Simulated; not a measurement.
# O3Sn2Ce2, PBE: a self-consistent calculation at fixed positions

Program: an electronic-structure code (development build), plane waves with its own PAW datasets. The cell is a known structure type with other elements put in, then strained and with its atoms displaced. It was generated, and needn't be a real material.

## Input

Lengths are in Å, energies in eV and positions fractional. Keys for the starting density, mixing and convergence are left out.

```yaml
crystal:
  lattice:
    - [2.923467, 1.735106, 4.667764]
    - [-3.030399, 1.737543, 4.734064]
    - [-0.051355, -3.300854, 4.638597]
  atoms:
    - { symbol: O, position: [0.00105, 0.994571, 0.512658] }
    - { symbol: O, position: [0.470962, 0.005562, 0.000683] }
    - { symbol: O, position: [0.005348, 0.515193, 0.996792] }
    - { symbol: Sn, position: [0.241962, 0.249651, 0.223554] }
    - { symbol: Sn, position: [0.74963, 0.801991, 0.743587] }
    - { symbol: Ce, position: [0.003374, 0.988505, 0.986065] }
    - { symbol: Ce, position: [0.533489, 0.494798, 0.469511] }
kpoints:
  mp_grid: { grid: [4, 4, 4], shift: [0.0, 0.5, 0.5] }
magnetization:
  spin_polarized: false
scf:
  occupations: { method: fermi_dirac }
  lower_state_search: "off"
hamiltonian:
  pseudopotentials: { kind: paw }
  xc: pbe
basis:
  ecutwfc: 420
```

## Result

- Free energy: -26901.3708 eV per cell, -3843.0530 eV per atom (its zero depends on the PAW datasets)
- Energy extrapolated to zero smearing: -26901.0027 eV per cell
- Valence electrons: 70
- k-points at the start of the run: 32
- Spin: not polarised

Electrons near each atom are the smooth valence density's integral over a sphere (radii in Å: O 0.95, Sn 1.40, Ce 1.40). The spheres may overlap, only waves up to 11 Å⁻¹ are summed, and the values aren't ionic charges.

| Atom | Electrons |
|---|---|
| O 1 | 5.80 |
| O 2 | 5.79 |
| O 3 | 5.75 |
| Sn 4 | 12.82 |
| Sn 5 | 12.94 |
| Ce 6 | 9.31 |
| Ce 7 | 9.32 |

Long-wave Fourier components of the smooth valence density, as its integral over the cell times exp(-iG·r), in electrons:

| h k l | d, Å | Re | Im |
|---|---|---|---|
| 0 1 0 | 4.865 | 8.76 | 0.25 |
| 1 0 0 | 4.803 | 6.01 | 0.36 |
| 0 0 1 | 4.704 | 6.68 | -0.17 |
| 1 1 1 | 4.678 | -20.9 | 1.26 |
| 0 1 1 | 4.151 | -11.3 | 4.29 |
| 1 1 0 | 4.140 | -11.1 | 1.88 |
| 1 0 1 | 4.078 | -11.3 | -2.78 |
| 1 -1 0 | 2.976 | 20.3 | -0.01 |
| 1 2 1 | 2.939 | 18.7 | -2.99 |
| 0 1 -1 | 2.925 | 19.7 | -5.02 |
| 1 0 -1 | 2.924 | 20.0 | -4.86 |
| 2 1 1 | 2.886 | 19.0 | 1.91 |
| 1 1 2 | 2.846 | 18.6 | 2.05 |
| 0 2 1 | 2.537 | -1.19 | 0.14 |

This state isn't known to be the ground state.
